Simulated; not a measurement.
# PbSnCa3, PBE: a self-consistent calculation at fixed positions

Program: an electronic-structure code (development build), plane waves with its own PAW datasets. The cell is a known structure type with other elements put in, at an estimated volume. It was generated, and needn't be a real material.

## Input

Lengths are in Å, energies in eV and positions fractional. Keys for the starting density, mixing and convergence are left out.

```yaml
crystal:
  lattice:
    - [5.188259, 0.0, 0.0]
    - [0.0, 5.188259, 0.0]
    - [0.0, 0.0, 5.188259]
  atoms:
    - { symbol: Pb, position: [0.5, 0.5, 0.5] }
    - { symbol: Sn, position: [0.0, 0.0, 0.0] }
    - { symbol: Ca, position: [0.0, 0.5, 0.5] }
    - { symbol: Ca, position: [0.5, 0.0, 0.5] }
    - { symbol: Ca, position: [0.5, 0.5, 0.0] }
kpoints:
  mp_grid: { grid: [4, 4, 4], shift: [0.5, 0.5, 0.5] }
magnetization:
  spin_polarized: false
scf:
  occupations: { method: fermi_dirac }
  lower_state_search: "off"
hamiltonian:
  pseudopotentials: { kind: paw }
  xc: pbe
basis:
  ecutwfc: 420
```

## Result

- Free energy: -23378.6840 eV per cell, -4675.7368 eV per atom (its zero depends on the PAW datasets)
- Energy extrapolated to zero smearing: -23378.5930 eV per cell
- Valence electrons: 58
- k-points at the start of the run: 4
- Spin: not polarised

Electrons near each atom are the smooth valence density's integral over a sphere (radii in Å: Pb 1.40, Sn 1.40, Ca 1.40). The spheres may overlap, only waves up to 11 Å⁻¹ are summed, and the values aren't ionic charges.

| Atom | Electrons |
|---|---|
| Pb 1 | 12.77 |
| Sn 2 | 12.14 |
| Ca 3 | 8.72 |
| Ca 4 | 8.72 |
| Ca 5 | 8.72 |

Long-wave Fourier components of the smooth valence density, as its integral over the cell times exp(-iG·r), in electrons:

| h k l | d, Å | Re | Im |
|---|---|---|---|
| 0 0 1 | 5.188 | -7.66 | 0.00 |
| 0 1 0 | 5.188 | -7.66 | 0.00 |
| 1 0 0 | 5.188 | -7.66 | 0.00 |
| 0 1 1 | 3.669 | 12.2 | 0.00 |
| 0 1 -1 | 3.669 | 12.2 | 0.00 |
| 1 0 1 | 3.669 | 12.2 | 0.00 |
| 1 0 -1 | 3.669 | 12.2 | 0.00 |
| 1 1 0 | 3.669 | 12.2 | 0.00 |
| 1 -1 0 | 3.669 | 12.2 | 0.00 |
| 1 1 1 | 2.995 | 17.4 | 0.00 |
| 1 1 -1 | 2.995 | 17.4 | 0.00 |
| 1 -1 1 | 2.995 | 17.4 | 0.00 |
| 1 -1 -1 | 2.995 | 17.4 | 0.00 |
| 0 0 2 | 2.594 | 28.0 | 0.00 |

This state isn't known to be the ground state.
